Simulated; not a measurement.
# Mo4Os8, r2SCAN: a self-consistent calculation at fixed positions

Program: an electronic-structure code (development build), plane waves with its own PAW datasets. The cell is a known structure type with other elements put in, at an estimated volume. It was generated, and needn't be a real material.

## Input

Lengths are in Å, energies in eV and positions fractional. Keys for the starting density, mixing and convergence are left out.

```yaml
crystal:
  lattice:
    - [4.799877, 0.0, 0.0]
    - [-2.399939, 4.156817, 0.0]
    - [0.0, 0.0, 7.976755]
  atoms:
    - { symbol: Mo, position: [0.33333, 0.66667, 0.56934] }
    - { symbol: Mo, position: [0.66666, 0.33333, 0.06934] }
    - { symbol: Mo, position: [0.33333, 0.66667, 0.93066] }
    - { symbol: Mo, position: [0.66667, 0.33334, 0.43066] }
    - { symbol: Os, position: [0.0, 0.0, 0.5] }
    - { symbol: Os, position: [0.0, 0.0, 0.0] }
    - { symbol: Os, position: [0.17084, 0.34169, 0.25] }
    - { symbol: Os, position: [0.82915, 0.17084, 0.75] }
    - { symbol: Os, position: [0.65831, 0.82915, 0.25] }
    - { symbol: Os, position: [0.82916, 0.65831, 0.75] }
    - { symbol: Os, position: [0.17085, 0.82916, 0.25] }
    - { symbol: Os, position: [0.34169, 0.17085, 0.75] }
kpoints:
  mp_grid: { grid: [4, 4, 3], shift: [0.0, 0.0, 0.5] }
magnetization:
  spin_polarized: false
scf:
  occupations: { method: fermi_dirac, width: 0.023 }
  lower_state_search: "off"
hamiltonian:
  pseudopotentials: { kind: paw }
  xc: r2scan
basis:
  ecutwfc: 500
```

## Result

- Free energy: -111043.4613 eV per cell, -9253.6218 eV per atom (its zero depends on the PAW datasets)
- Energy extrapolated to zero smearing: -111043.4497 eV per cell
- Valence electrons: 184
- k-points at the start of the run: 8
- Spin: not polarised

Electrons near each atom are the smooth valence density's integral over a sphere (radii in Å: Mo 1.40, Os 1.40). The spheres may overlap, only waves up to 11 Å⁻¹ are summed, and the values aren't ionic charges.

| Atom | Electrons |
|---|---|
| Mo 1 | 12.89 |
| Mo 2 | 12.89 |
| Mo 3 | 12.89 |
| Mo 4 | 12.89 |
| Os 5 | 15.88 |
| Os 6 | 15.88 |
| Os 7 | 16.03 |
| Os 8 | 16.03 |
| Os 9 | 16.03 |
| Os 10 | 16.03 |
| Os 11 | 16.03 |
| Os 12 | 16.03 |

Long-wave Fourier components of the smooth valence density, as its integral over the cell times exp(-iG·r), in electrons:

| h k l | d, Å | Re | Im |
|---|---|---|---|
| 0 1 0 | 4.157 | 13.0 | 0.00 |
| 1 0 0 | 4.157 | 13.0 | 0.00 |
| 1 -1 0 | 4.157 | 13.0 | 0.00 |
| 0 0 2 | 3.988 | -20.6 | 0.00 |
| 0 1 1 | 3.686 | 6.41 | 0.00 |
| 0 1 -1 | 3.686 | -6.41 | 0.00 |
| 1 0 1 | 3.686 | -6.41 | 0.00 |
| 1 0 -1 | 3.686 | 6.41 | 0.00 |
| 1 -1 1 | 3.686 | 6.41 | 0.00 |
| 1 -1 -1 | 3.686 | -6.41 | 0.00 |
| 0 1 2 | 2.878 | 0.84 | 0.00 |
| 0 1 -2 | 2.878 | 0.84 | 0.00 |
| 1 0 2 | 2.878 | 0.84 | 0.00 |
| 1 0 -2 | 2.878 | 0.84 | 0.00 |

This state isn't known to be the ground state.
